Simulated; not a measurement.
# Ga2P2, PBE: a self-consistent calculation at fixed positions

Program: an electronic-structure code (development build), plane waves with its own PAW datasets. The cell is strained, with displaced atoms. It was generated, and needn't be a real material.

## Input

Lengths are in Å, energies in eV and positions fractional. Keys for the starting density, mixing and convergence are left out.

```yaml
crystal:
  lattice:
    - [-2.650504, 5.407802, 2.52777]
    - [2.620277, -0.044576, 2.586694]
    - [2.668388, 2.759186, -0.092687]
  atoms:
    - { symbol: Ga, position: [0.953958, 0.942592, 0.065536] }
    - { symbol: Ga, position: [0.50131, 0.524191, 0.976123] }
    - { symbol: P, position: [0.086967, 0.341053, 0.220985] }
    - { symbol: P, position: [0.572929, 0.855364, 0.343814] }
kpoints:
  mp_grid: { grid: [3, 6, 6], shift: [0.0, 0.5, 0.5] }
magnetization:
  spin_polarized: false
scf:
  occupations: { method: fermi_dirac }
  lower_state_search: "off"
hamiltonian:
  pseudopotentials: { kind: paw }
  xc: pbe
basis:
  ecutwfc: 420
```

## Result

- Free energy: -9077.3361 eV per cell, -2269.3340 eV per atom (its zero depends on the PAW datasets)
- Energy extrapolated to zero smearing: -9077.3316 eV per cell
- Valence electrons: 36
- k-points at the start of the run: 54
- Spin: not polarised

Electrons near each atom are the smooth valence density's integral over a sphere (radii in Å: Ga 1.40, P 1.39). The spheres may overlap, only waves up to 11 Å⁻¹ are summed, and the values aren't ionic charges.

| Atom | Electrons |
|---|---|
| Ga 1 | 12.53 |
| Ga 2 | 12.53 |
| P 3 | 4.82 |
| P 4 | 5.01 |

Long-wave Fourier components of the smooth valence density, as its integral over the cell times exp(-iG·r), in electrons:

| h k l | d, Å | Re | Im |
|---|---|---|---|
| 1 0 0 | 6.096 | -0.57 | 3.07 |
| 1 0 1 | 3.342 | 1.22 | -3.47 |
| 0 1 0 | 3.186 | -0.34 | 4.59 |
| 0 1 1 | 3.179 | -1.27 | -1.62 |
| 0 0 1 | 3.166 | 17.0 | -6.10 |
| 1 -1 0 | 3.090 | 17.9 | 4.57 |
| 2 0 0 | 3.048 | 18.8 | 1.68 |
| 1 1 1 | 3.022 | 17.1 | 5.41 |
| 2 0 1 | 2.740 | 14.4 | 1.60 |
| 1 -1 -1 | 2.651 | 14.1 | 2.04 |
| 1 1 0 | 2.616 | 12.7 | 2.62 |
| 1 0 -1 | 2.471 | -1.00 | 6.18 |
| 2 -1 0 | 2.464 | 0.06 | 0.51 |
| 2 1 1 | 2.399 | -1.78 | 4.26 |

This state isn't known to be the ground state.
